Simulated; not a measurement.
# Tm, a composed functional: a self-consistent calculation at fixed positions

Program: an electronic-structure code (development build), plane waves with its own PAW datasets. The cell is a known structure type with other elements put in, then strained and with its atoms displaced. It was generated, and needn't be a real material.

## Input

Lengths are in Å, energies in eV and positions fractional. Keys for the starting density, mixing and convergence are left out.

```yaml
crystal:
  lattice:
    - [-1.847738, 1.894737, 1.842033]
    - [1.894782, -1.942505, 1.936845]
    - [1.894101, 1.988868, -1.889801]
  atoms:
    - { symbol: Tm, position: [0.034223, 0.006241, 0.030849] }
kpoints:
  mp_grid: { grid: [7, 7, 7], shift: [0.5, 0.5, 0.0] }
magnetization:
  spin_polarized: false
scf:
  occupations: { method: fermi_dirac }
  lower_state_search: "off"
hamiltonian:
  pseudopotentials: { kind: paw }
  xc: { exchange: rpbe, correlation: none }
basis:
  ecutwfc: 420
```

## Result

- Free energy: -12812.0524 eV per cell, -12812.0524 eV per atom (its zero depends on the PAW datasets)
- Energy extrapolated to zero smearing: -12811.8856 eV per cell
- Valence electrons: 23
- k-points at the start of the run: 172
- Spin: not polarised

Electrons near each atom are the smooth valence density's integral over a sphere (radii in Å: Tm 1.40). The spheres may overlap, only waves up to 11 Å⁻¹ are summed, and the values aren't ionic charges.

| Atom | Electrons |
|---|---|
| Tm 1 | 21.00 |

Long-wave Fourier components of the smooth valence density, as its integral over the cell times exp(-iG·r), in electrons:

| h k l | d, Å | Re | Im |
|---|---|---|---|
| 0 0 1 | 2.745 | 14.6 | -2.87 |
| 0 1 -1 | 2.742 | 14.7 | 2.29 |
| 0 1 0 | 2.709 | 14.8 | -0.58 |
| 1 -1 0 | 2.678 | 14.5 | -2.57 |
| 1 0 0 | 2.673 | 14.3 | -3.13 |
| 1 0 -1 | 2.641 | 14.6 | -0.31 |
| 1 -1 1 | 1.941 | 10.6 | -4.11 |
| 1 -1 -1 | 1.894 | 11.1 | 0.20 |
| 1 1 -1 | 1.889 | 11.0 | -0.67 |
| 0 1 -2 | 1.591 | 8.35 | 3.03 |
| 1 -2 1 | 1.578 | 8.31 | -2.85 |
| 1 0 1 | 1.577 | 8.05 | -3.49 |
| 0 1 1 | 1.571 | 8.49 | -2.02 |
| 0 2 -1 | 1.570 | 8.66 | 1.00 |

This state isn't known to be the ground state.
